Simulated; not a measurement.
# Pt6Nb2, r2SCAN +U with spin-orbit coupling: a self-consistent calculation at fixed positions

Program: an electronic-structure code (development build), plane waves with its own PAW datasets. The cell is a known structure type with other elements put in, at an estimated volume. It was generated, and needn't be a real material.

## Input

Lengths are in Å, energies in eV and positions fractional. Keys for the starting density, mixing and convergence are left out.

```yaml
crystal:
  lattice:
    - [5.473621, 0.0, 0.0]
    - [0.0, 4.50699, 0.0]
    - [0.0, 0.0, 4.81734]
  atoms:
    - { symbol: Pt, position: [0.0, 0.5, 0.345] }
    - { symbol: Pt, position: [0.5, 0.0, 0.655] }
    - { symbol: Pt, position: [0.25, 0.0, 0.155] }
    - { symbol: Pt, position: [0.75, 0.0, 0.155] }
    - { symbol: Pt, position: [0.75, 0.5, 0.845] }
    - { symbol: Pt, position: [0.25, 0.5, 0.845] }
    - { symbol: Nb, position: [0.0, 0.0, 0.655], spin: 1, spin_axis: [1.0, 0.0, 0.0] }
    - { symbol: Nb, position: [0.5, 0.5, 0.345], spin: 1, spin_axis: [1.0, 0.0, 0.0] }
kpoints:
  mp_grid: { grid: [4, 4, 4], shift: [0.5, 0.5, 0.0] }
magnetization:
  noncollinear: true
  spin_orbit: true
scf:
  occupations: { method: fermi_dirac, width: 0.0796 }
hamiltonian:
  pseudopotentials: { kind: paw_fr }
  xc: r2scan
  hubbard:
    projectors: all-electron-ortho-atomic
    sites: [{ species: Nb, l: d, u_eff: 3.82 }]
basis:
  ecutwfc: 500
```

## Result

- Free energy: -84184.1459 eV per cell, -10523.0182 eV per atom (its zero depends on the PAW datasets)
- Energy extrapolated to zero smearing: -84184.1039 eV per cell
- Valence electrons: 134
- k-points at the start of the run: 12
- Spin: spinor wavefunctions, with every site's spin moment under 0.01 μB

Electrons near each atom are the smooth valence density's integral over a sphere (radii in Å: Pt 1.40, Nb 1.40). The spheres may overlap, only waves up to 11 Å⁻¹ are summed, and the values aren't ionic charges.

| Atom | Electrons |
|---|---|
| Pt 1 | 17.34 |
| Pt 2 | 17.34 |
| Pt 3 | 17.32 |
| Pt 4 | 17.32 |
| Pt 5 | 17.32 |
| Pt 6 | 17.32 |
| Nb 7 | 11.42 |
| Nb 8 | 11.42 |

Eigenvalues of the Hubbard occupation matrices (spin and orbital together):

- Nb 7 4d: 0.34 0.34 0.37 0.37 0.39 0.39 0.47 0.47 0.51 0.51
- Nb 8 4d: 0.34 0.34 0.37 0.37 0.39 0.39 0.47 0.47 0.51 0.51

Long-wave Fourier components of the smooth valence density, as its integral over the cell times exp(-iG·r), in electrons:

| h k l | d, Å | Re | Im |
|---|---|---|---|
| 0 0 1 | 4.817 | 5.41 | 0.00 |
| 1 0 1 | 3.616 | 0.00 | -7.50 |
| 1 0 -1 | 3.616 | 0.00 | 7.50 |
| 1 1 0 | 3.479 | -8.96 | 0.00 |
| 1 -1 0 | 3.479 | -8.96 | 0.00 |
| 0 1 1 | 3.291 | 0.00 | -7.30 |
| 0 1 -1 | 3.291 | 0.00 | 7.30 |
| 1 1 1 | 2.821 | 4.55 | 0.00 |
| 1 1 -1 | 2.821 | 4.55 | 0.00 |
| 1 -1 1 | 2.821 | 4.55 | 0.00 |
| 1 -1 -1 | 2.821 | 4.55 | 0.00 |
| 2 0 0 | 2.737 | -7.74 | 0.00 |
| 0 0 2 | 2.409 | -22.3 | 0.00 |
| 2 0 1 | 2.380 | -33.7 | 0.00 |

This state isn't known to be the ground state.
